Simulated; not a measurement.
# Se4SnCdAu2, PBE: a self-consistent calculation at fixed positions

Program: an electronic-structure code (development build), plane waves with its own PAW datasets. The cell is a known structure type with other elements put in, then strained and with its atoms displaced. It was generated, and needn't be a real material.

## Input

Lengths are in Å, energies in eV and positions fractional. Keys for the starting density, mixing and convergence are left out.

```yaml
crystal:
  lattice:
    - [-0.101626, 5.894078, -0.020724]
    - [5.884102, -0.101626, -0.064463]
    - [2.954246, 2.916482, -5.956222]
  atoms:
    - { symbol: Se, position: [0.420564, 0.39719, 0.719616] }
    - { symbol: Se, position: [0.589736, 0.089114, 0.293281] }
    - { symbol: Se, position: [0.870719, 0.90407, 0.725573] }
    - { symbol: Se, position: [0.129412, 0.585483, 0.268344] }
    - { symbol: Sn, position: [0.495066, 0.513569, 0.994533] }
    - { symbol: Cd, position: [0.962017, 0.978611, 0.993058] }
    - { symbol: Au, position: [0.713852, 0.237375, 0.507188] }
    - { symbol: Au, position: [0.226183, 0.744298, 0.495446] }
kpoints:
  mp_grid: { grid: [4, 4, 3], shift: [0.5, 0.5, 0.5] }
magnetization:
  spin_polarized: false
scf:
  occupations: { method: fermi_dirac }
  lower_state_search: "off"
hamiltonian:
  pseudopotentials: { kind: paw }
  xc: pbe
basis:
  ecutwfc: 420
```

## Result

- Free energy: -62453.8805 eV per cell, -7806.7351 eV per atom (its zero depends on the PAW datasets)
- Energy extrapolated to zero smearing: -62453.8677 eV per cell
- Valence electrons: 136
- k-points at the start of the run: 24
- Spin: not polarised

Electrons near each atom are the smooth valence density's integral over a sphere (radii in Å: Se 1.40, Sn 1.40, Cd 1.40, Au 1.40). The spheres may overlap, only waves up to 11 Å⁻¹ are summed, and the values aren't ionic charges.

| Atom | Electrons |
|---|---|
| Se 1 | 15.20 |
| Se 2 | 15.23 |
| Se 3 | 15.27 |
| Se 4 | 15.20 |
| Sn 5 | 12.30 |
| Cd 6 | 18.72 |
| Au 7 | 18.15 |
| Au 8 | 18.02 |

Long-wave Fourier components of the smooth valence density, as its integral over the cell times exp(-iG·r), in electrons:

| h k l | d, Å | Re | Im |
|---|---|---|---|
| 0 0 1 | 5.912 | -14.1 | 1.63 |
| 0 1 1 | 5.312 | 5.14 | 6.09 |
| 1 0 1 | 5.289 | 1.95 | 2.25 |
| 1 0 0 | 5.257 | -0.60 | 4.21 |
| 0 1 0 | 5.220 | 6.70 | 2.54 |
| 1 -1 0 | 4.236 | -3.05 | 3.36 |
| 1 1 1 | 4.092 | -3.59 | 5.93 |
| 1 -1 -1 | 3.460 | 47.4 | -40.8 |
| 1 -1 1 | 3.427 | 52.1 | 51.6 |
| 1 1 2 | 3.397 | 47.1 | -34.2 |
| 1 1 0 | 3.333 | 45.8 | 54.7 |
| 0 1 2 | 3.308 | 5.91 | 6.32 |
| 1 0 2 | 3.287 | 7.34 | 2.02 |
| 1 0 -1 | 3.265 | 14.8 | 2.84 |

This state isn't known to be the ground state.
